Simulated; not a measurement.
# SrMn3, PBE: a self-consistent calculation at fixed positions

Program: an electronic-structure code (development build), plane waves with its own PAW datasets. The cell is a known structure type with other elements put in, at an estimated volume. It was generated, and needn't be a real material.

## Input

Lengths are in Å, energies in eV and positions fractional. Keys for the starting density, mixing and convergence are left out.

```yaml
crystal:
  lattice:
    - [4.168991, 0.0, 0.0]
    - [0.0, 4.168991, 0.0]
    - [0.0, 0.0, 4.168991]
  atoms:
    - { symbol: Sr, position: [0.0, 0.0, 0.0] }
    - { symbol: Mn, position: [0.0, 0.5, 0.5] }
    - { symbol: Mn, position: [0.5, 0.0, 0.5] }
    - { symbol: Mn, position: [0.5, 0.5, 0.0] }
kpoints:
  mp_grid: { grid: [4, 4, 4], shift: [0.5, 0.5, 0.5] }
magnetization:
  spin_polarized: false
scf:
  occupations: { method: fermi_dirac, width: 0.0406 }
  lower_state_search: "off"
hamiltonian:
  pseudopotentials: { kind: paw }
  xc: pbe
basis:
  ecutwfc: 420
```

## Result

- Free energy: -15233.7089 eV per cell, -3808.4272 eV per atom (its zero depends on the PAW datasets)
- Energy extrapolated to zero smearing: -15233.6497 eV per cell
- Valence electrons: 55
- k-points at the start of the run: 4
- Spin: not polarised

Electrons near each atom are the smooth valence density's integral over a sphere (radii in Å: Sr 1.40, Mn 1.40). The spheres may overlap, only waves up to 11 Å⁻¹ are summed, and the values aren't ionic charges.

| Atom | Electrons |
|---|---|
| Sr 1 | 8.39 |
| Mn 2 | 14.18 |
| Mn 3 | 14.18 |
| Mn 4 | 14.18 |

Long-wave Fourier components of the smooth valence density, as its integral over the cell times exp(-iG·r), in electrons:

| h k l | d, Å | Re | Im |
|---|---|---|---|
| 0 0 1 | 4.169 | -5.77 | 0.00 |
| 0 1 0 | 4.169 | -5.77 | 0.00 |
| 1 0 0 | 4.169 | -5.77 | 0.00 |
| 0 1 1 | 2.948 | -5.68 | 0.00 |
| 0 1 -1 | 2.948 | -5.68 | 0.00 |
| 1 0 1 | 2.948 | -5.68 | 0.00 |
| 1 0 -1 | 2.948 | -5.68 | 0.00 |
| 1 1 0 | 2.948 | -5.68 | 0.00 |
| 1 -1 0 | 2.948 | -5.68 | 0.00 |
| 1 1 1 | 2.407 | 29.9 | 0.00 |
| 1 1 -1 | 2.407 | 29.9 | 0.00 |
| 1 -1 1 | 2.407 | 29.9 | 0.00 |
| 1 -1 -1 | 2.407 | 29.9 | 0.00 |
| 0 0 2 | 2.084 | 25.9 | 0.00 |

This state isn't known to be the ground state.
